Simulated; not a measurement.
# Rh2BaP2, PBEsol: a self-consistent calculation at fixed positions

Program: an electronic-structure code (development build), plane waves with its own PAW datasets. The cell is a known structure type with other elements put in, at an estimated volume. It was generated, and needn't be a real material.

## Input

Lengths are in Å, energies in eV and positions fractional. Keys for the starting density, mixing and convergence are left out.

```yaml
crystal:
  lattice:
    - [0.0, 3.86556399, 0.0]
    - [3.86556399, 0.0, 0.0]
    - [1.932782, 1.932782, -6.26241418]
  atoms:
    - { symbol: Rh, position: [0.75, 0.25, 0.5], spin: 1, spin_axis: [-0.04441, 0.99837, -0.03589] }
    - { symbol: Rh, position: [0.25, 0.75, 0.5], spin: 1, spin_axis: [-0.68464, 0.66007, -0.30915] }
    - { symbol: Ba, position: [0.0, 0.0, 0.0] }
    - { symbol: P, position: [0.3456, 0.3456, 0.3088] }
    - { symbol: P, position: [0.6544, 0.6544, 0.6912] }
kpoints:
  mp_grid: { grid: [5, 5, 3], shift: [0.0, 0.0, 0.5] }
magnetization:
  noncollinear: true
  spin_orbit: false
scf:
  occupations: { method: fermi_dirac }
hamiltonian:
  pseudopotentials: { kind: paw }
  xc: pbesol
basis:
  ecutwfc: 420
```

## Result

- Free energy: -20025.2122 eV per cell, -4005.0424 eV per atom (its zero depends on the PAW datasets)
- Energy extrapolated to zero smearing: -20025.1582 eV per cell
- Valence electrons: 54
- k-points at the start of the run: 24
- Spin: spinor wavefunctions, with every site's spin moment under 0.01 μB

Electrons near each atom are the smooth valence density's integral over a sphere (radii in Å: Rh 1.40, Ba 1.40, P 1.39). The spheres may overlap, only waves up to 11 Å⁻¹ are summed, and the values aren't ionic charges.

| Atom | Electrons |
|---|---|
| Rh 1 | 16.87 |
| Rh 2 | 16.87 |
| Ba 3 | 7.41 |
| P 4 | 5.26 |
| P 5 | 5.26 |

Long-wave Fourier components of the smooth valence density, as its integral over the cell times exp(-iG·r), in electrons:

| h k l | d, Å | Re | Im |
|---|---|---|---|
| 0 0 1 | 6.262 | -25.6 | 0.00 |
| 0 1 0 | 3.694 | 1.80 | 0.00 |
| 0 1 1 | 3.694 | 1.80 | 0.00 |
| 1 0 0 | 3.694 | 1.80 | 0.00 |
| 1 0 1 | 3.694 | 1.80 | 0.00 |
| 0 0 2 | 3.131 | 22.8 | 0.00 |
| 0 1 2 | 2.836 | 5.98 | 0.00 |
| 0 1 -1 | 2.836 | 5.98 | 0.00 |
| 1 0 2 | 2.836 | 5.98 | 0.00 |
| 1 0 -1 | 2.836 | 5.98 | 0.00 |
| 1 1 1 | 2.733 | -14.0 | 0.00 |
| 1 -1 0 | 2.733 | -14.0 | 0.00 |
| 1 1 0 | 2.505 | 19.5 | 0.00 |
| 1 1 2 | 2.505 | 19.5 | 0.00 |

This state isn't known to be the ground state.
